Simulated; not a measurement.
# Sn2Na6Li4, r2SCAN: a self-consistent calculation at fixed positions

Program: an electronic-structure code (development build), plane waves with its own PAW datasets. The cell is a known structure type with other elements put in, at an estimated volume. It was generated, and needn't be a real material.

## Input

Lengths are in Å, energies in eV and positions fractional. Keys for the starting density, mixing and convergence are left out.

```yaml
crystal:
  lattice:
    - [0.0, 7.025356, 0.0]
    - [6.09753, -3.512678, 0.0]
    - [3.892427, 0.0, -6.488353]
  atoms:
    - { symbol: Sn, position: [0.15932, 0.4856, 0.8429] }
    - { symbol: Sn, position: [0.32628, 0.4856, 0.3429] }
    - { symbol: Na, position: [0.18079, 0.20634, 0.7315] }
    - { symbol: Na, position: [0.02555, 0.20634, 0.2315] }
    - { symbol: Na, position: [0.53428, 0.86988, 0.7212] }
    - { symbol: Na, position: [0.3356, 0.86988, 0.2212] }
    - { symbol: Na, position: [0.85252, 0.53364, 0.7492] }
    - { symbol: Na, position: [0.68112, 0.53364, 0.2492] }
    - { symbol: Li, position: [0.496, 0.122, 0.84] }
    - { symbol: Li, position: [0.626, 0.122, 0.34] }
    - { symbol: Li, position: [0.783, 0.744, 0.897] }
    - { symbol: Li, position: [0.961, 0.744, 0.397] }
kpoints:
  mp_grid: { grid: [3, 4, 3], shift: [0.5, 0.0, 0.5] }
magnetization:
  spin_polarized: false
scf:
  occupations: { method: fermi_dirac }
  lower_state_search: "off"
hamiltonian:
  pseudopotentials: { kind: paw }
  xc: r2scan
basis:
  ecutwfc: 500
```

## Result

- Free energy: -21818.0496 eV per cell, -1818.1708 eV per atom (its zero depends on the PAW datasets)
- Energy extrapolated to zero smearing: -21817.9581 eV per cell
- Valence electrons: 94
- k-points at the start of the run: 19
- Spin: not polarised

Electrons near each atom are the smooth valence density's integral over a sphere (radii in Å: Sn 1.40, Na 1.40, Li 1.40). The spheres may overlap, only waves up to 11 Å⁻¹ are summed, and the values aren't ionic charges.

| Atom | Electrons |
|---|---|
| Sn 1 | 12.38 |
| Sn 2 | 12.38 |
| Na 3 | 8.56 |
| Na 4 | 8.55 |
| Na 5 | 8.55 |
| Na 6 | 8.55 |
| Na 7 | 8.57 |
| Na 8 | 8.57 |
| Li 9 | 2.46 |
| Li 10 | 2.46 |
| Li 11 | 2.49 |
| Li 12 | 2.48 |

Long-wave Fourier components of the smooth valence density, as its integral over the cell times exp(-iG·r), in electrons:

| h k l | d, Å | Re | Im |
|---|---|---|---|
| 1 0 0 | 5.832 | 0.47 | -16.1 |
| 1 -1 0 | 5.832 | 0.47 | 16.1 |
| 0 1 0 | 5.229 | -20.2 | -1.08 |
| 1 0 1 | 5.130 | 4.06 | 7.83 |
| 1 -1 -1 | 5.130 | -4.06 | 7.82 |
| 1 0 -1 | 3.826 | 6.41 | -6.92 |
| 1 -1 1 | 3.826 | -6.41 | -6.92 |
| 0 1 2 | 3.755 | 8.27 | -16.1 |
| 1 1 1 | 3.518 | -9.55 | -32.9 |
| 1 -2 -1 | 3.518 | 9.55 | -32.9 |
| 2 -1 0 | 3.513 | 32.2 | 0.00 |
| 1 0 2 | 3.260 | 8.13 | 6.86 |
| 1 -1 -2 | 3.260 | 8.13 | -6.86 |
| 0 0 2 | 3.244 | -46.6 | 14.5 |

This state isn't known to be the ground state.
